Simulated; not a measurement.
# CeBGa3, PBE: a self-consistent calculation at fixed positions

Program: an electronic-structure code (development build), plane waves with its own PAW datasets. The cell is a known structure type with other elements put in, at an estimated volume. It was generated, and needn't be a real material.

## Input

Lengths are in Å, energies in eV and positions fractional. Keys for the starting density, mixing and convergence are left out.

```yaml
crystal:
  lattice:
    - [0.0, 4.15236, 0.0]
    - [4.15236, 0.0, 0.0]
    - [2.07618, 2.07618, -5.100267]
  atoms:
    - { symbol: Ce, position: [0.1365, 0.1365, 0.727] }
    - { symbol: B, position: [0.5221, 0.5221, 0.9558] }
    - { symbol: Ga, position: [0.8858, 0.3858, 0.2284] }
    - { symbol: Ga, position: [0.3858, 0.8858, 0.2284] }
    - { symbol: Ga, position: [0.7504, 0.7504, 0.4992] }
kpoints:
  mp_grid: { grid: [5, 5, 4], shift: [0.0, 0.0, 0.0] }
magnetization:
  spin_polarized: false
scf:
  occupations: { method: methfessel_paxton, width: 0.2612 }
  lower_state_search: "off"
hamiltonian:
  pseudopotentials: { kind: paw }
  xc: pbe
basis:
  ecutwfc: 420
```

## Result

- Free energy: -18080.9859 eV per cell, -3616.1972 eV per atom (its zero depends on the PAW datasets)
- Energy extrapolated to zero smearing: -18080.9999 eV per cell
- Valence electrons: 54
- k-points at the start of the run: 33
- Spin: not polarised

Electrons near each atom are the smooth valence density's integral over a sphere (radii in Å: Ce 1.40, B 1.15, Ga 1.40). The spheres may overlap, only waves up to 11 Å⁻¹ are summed, and the values aren't ionic charges.

| Atom | Electrons |
|---|---|
| Ce 1 | 9.30 |
| B 2 | 2.39 |
| Ga 3 | 12.26 |
| Ga 4 | 12.26 |
| Ga 5 | 12.47 |

Long-wave Fourier components of the smooth valence density, as its integral over the cell times exp(-iG·r), in electrons:

| h k l | d, Å | Re | Im |
|---|---|---|---|
| 0 0 1 | 5.100 | -7.21 | -13.4 |
| 0 1 0 | 3.846 | 2.39 | 5.64 |
| 0 1 1 | 3.846 | 2.39 | -5.64 |
| 1 0 0 | 3.846 | 2.39 | 5.64 |
| 1 0 1 | 3.846 | 2.39 | -5.64 |
| 1 1 1 | 2.936 | -3.36 | 0.00 |
| 1 -1 0 | 2.936 | -3.36 | 0.00 |
| 0 1 2 | 2.631 | -4.00 | 9.88 |
| 0 1 -1 | 2.631 | -4.01 | -9.88 |
| 1 0 2 | 2.631 | -4.00 | 9.88 |
| 1 0 -1 | 2.631 | -4.01 | -9.88 |
| 0 0 2 | 2.550 | -9.88 | -4.66 |
| 1 1 0 | 2.545 | -10.0 | -19.7 |
| 1 1 2 | 2.545 | -10.0 | 19.7 |

This state isn't known to be the ground state.
